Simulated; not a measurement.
# SO2, PBE: a self-consistent calculation at fixed positions

Program: an electronic-structure code (development build), plane waves with its own PAW datasets. The cell is a slab in vacuum. It was generated, and needn't be a real material.

## Input

Lengths are in Å, energies in eV and positions fractional. Keys for the starting density, mixing and convergence are left out.

```yaml
crystal:
  lattice:
    - [3.699985, 0.0, 0.0]
    - [-1.859615, 3.199604, 0.0]
    - [0.0, 0.0, 18.79737193]
  atoms:
    - { symbol: S, position: [0.836801, 0.100193, 0.50251615] }
    - { symbol: O, position: [0.492551, 0.466972, 0.54780913] }
    - { symbol: O, position: [0.160429, 0.94787, 0.45219087] }
kpoints:
  mp_grid: { grid: [6, 6, 1], shift: [0.5, 0.5, 0.0] }
magnetization:
  spin_polarized: false
scf:
  occupations: { method: fermi_dirac }
  lower_state_search: "off"
hamiltonian:
  pseudopotentials: { kind: paw }
  xc: pbe
efield:
  axis: 3
  dipole_correction: true
basis:
  ecutwfc: 420
```

## Result

- Free energy: -2029.9394 eV per cell, -676.6465 eV per atom (its zero depends on the PAW datasets)
- Energy extrapolated to zero smearing: -2029.9139 eV per cell
- Valence electrons: 18
- k-points at the start of the run: 18
- Spin: not polarised

Electrons near each atom are the smooth valence density's integral over a sphere (radii in Å: S 1.32, O 0.95). The spheres may overlap, only waves up to 11 Å⁻¹ are summed, and the values aren't ionic charges.

| Atom | Electrons |
|---|---|
| S 1 | 4.88 |
| O 2 | 5.28 |
| O 3 | 5.39 |

Long-wave Fourier components of the smooth valence density, as its integral over the cell times exp(-iG·r), in electrons:

| h k l | d, Å | Re | Im |
|---|---|---|---|
| 0 0 1 | 18.797 | -17.2 | 0.09 |
| 0 0 2 | 9.399 | 14.9 | -0.16 |
| 0 0 3 | 6.266 | -11.6 | 0.21 |
| 0 0 4 | 4.699 | 7.67 | -0.23 |
| 0 0 5 | 3.760 | -3.82 | 0.22 |
| 1 -1 0 | 3.207 | 5.33 | -2.60 |
| 0 1 0 | 3.200 | 1.85 | -0.99 |
| 1 0 0 | 3.199 | -0.78 | -1.85 |
| 1 -1 1 | 3.162 | -6.19 | 3.37 |
| 1 -1 -1 | 3.162 | -3.88 | 1.39 |
| 0 1 1 | 3.154 | -1.11 | -1.55 |
| 0 1 -1 | 3.154 | -2.53 | 3.52 |
| 1 0 1 | 3.154 | -0.40 | -0.35 |
| 1 0 -1 | 3.154 | 1.79 | 3.71 |

This state isn't known to be the ground state.
